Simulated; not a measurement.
# Rh2TbGe2, r2SCAN: a self-consistent calculation at fixed positions

Program: an electronic-structure code (development build), plane waves with its own PAW datasets. The cell matches entry 1537995 of the Crystallography Open Database, at 1.045 times its volume per atom.

## Input

Lengths are in Å, energies in eV and positions fractional. Keys for the starting density, mixing and convergence are left out.

```yaml
crystal:
  lattice:
    - [-2.08759641, 2.08759641, 5.22660259]
    - [2.08759641, -2.08759641, 5.22660259]
    - [2.08759641, 2.08759641, -5.22660259]
  atoms:
    - { symbol: Rh, position: [0.75, 0.25, 0.5] }
    - { symbol: Rh, position: [0.25, 0.75, 0.5] }
    - { symbol: Tb, position: [0.0, 0.0, 0.0] }
    - { symbol: Ge, position: [0.38, 0.38, 0.0] }
    - { symbol: Ge, position: [0.62, 0.62, 0.0] }
kpoints:
  mp_grid: { grid: [5, 5, 6], shift: [0.0, 0.0, 0.0] }
magnetization:
  spin_polarized: false
scf:
  occupations: { method: gaussian, width: 0.0343 }
  lower_state_search: standard
hamiltonian:
  pseudopotentials: { kind: paw }
  xc: r2scan
basis:
  ecutwfc: 500
```

## Result

- Free energy: -31392.2802 eV per cell, -6278.4560 eV per atom (its zero depends on the PAW datasets)
- Energy extrapolated to zero smearing: -31392.2787 eV per cell
- Valence electrons: 81
- k-points at the start of the run: 76 (the crystal's symmetry wasn't imposed)
- Spin: not polarised

Electrons near each atom are the smooth valence density's integral over a sphere (radii in Å: Rh 1.40, Tb 1.40, Ge 1.40). The spheres may overlap, only waves up to 11 Å⁻¹ are summed, and the values aren't ionic charges.

| Atom | Electrons |
|---|---|
| Rh 1 | 16.43 |
| Rh 2 | 16.43 |
| Tb 3 | 16.73 |
| Ge 4 | 13.35 |
| Ge 5 | 13.35 |

Long-wave Fourier components of the smooth valence density, as its integral over the cell times exp(-iG·r), in electrons:

| h k l | d, Å | Re | Im |
|---|---|---|---|
| 1 1 -1 | 5.227 | -11.9 | 0.00 |
| 0 1 0 | 3.877 | -2.34 | 0.00 |
| 0 1 -1 | 3.877 | -2.35 | 0.00 |
| 1 0 0 | 3.877 | -2.35 | 0.00 |
| 1 0 -1 | 3.877 | -2.34 | 0.00 |
| 0 0 1 | 2.952 | 9.38 | 0.00 |
| 1 -1 0 | 2.952 | 9.37 | 0.00 |
| 1 2 -2 | 2.675 | 22.0 | 0.00 |
| 1 2 -1 | 2.675 | 22.0 | 0.00 |
| 2 1 -2 | 2.675 | 22.0 | 0.00 |
| 2 1 -1 | 2.675 | 22.0 | 0.00 |
| 2 2 -2 | 2.613 | 11.3 | 0.00 |
| 0 2 -1 | 2.571 | 29.7 | 0.00 |
| 1 1 0 | 2.571 | 29.7 | 0.00 |

This state isn't known to be the ground state.
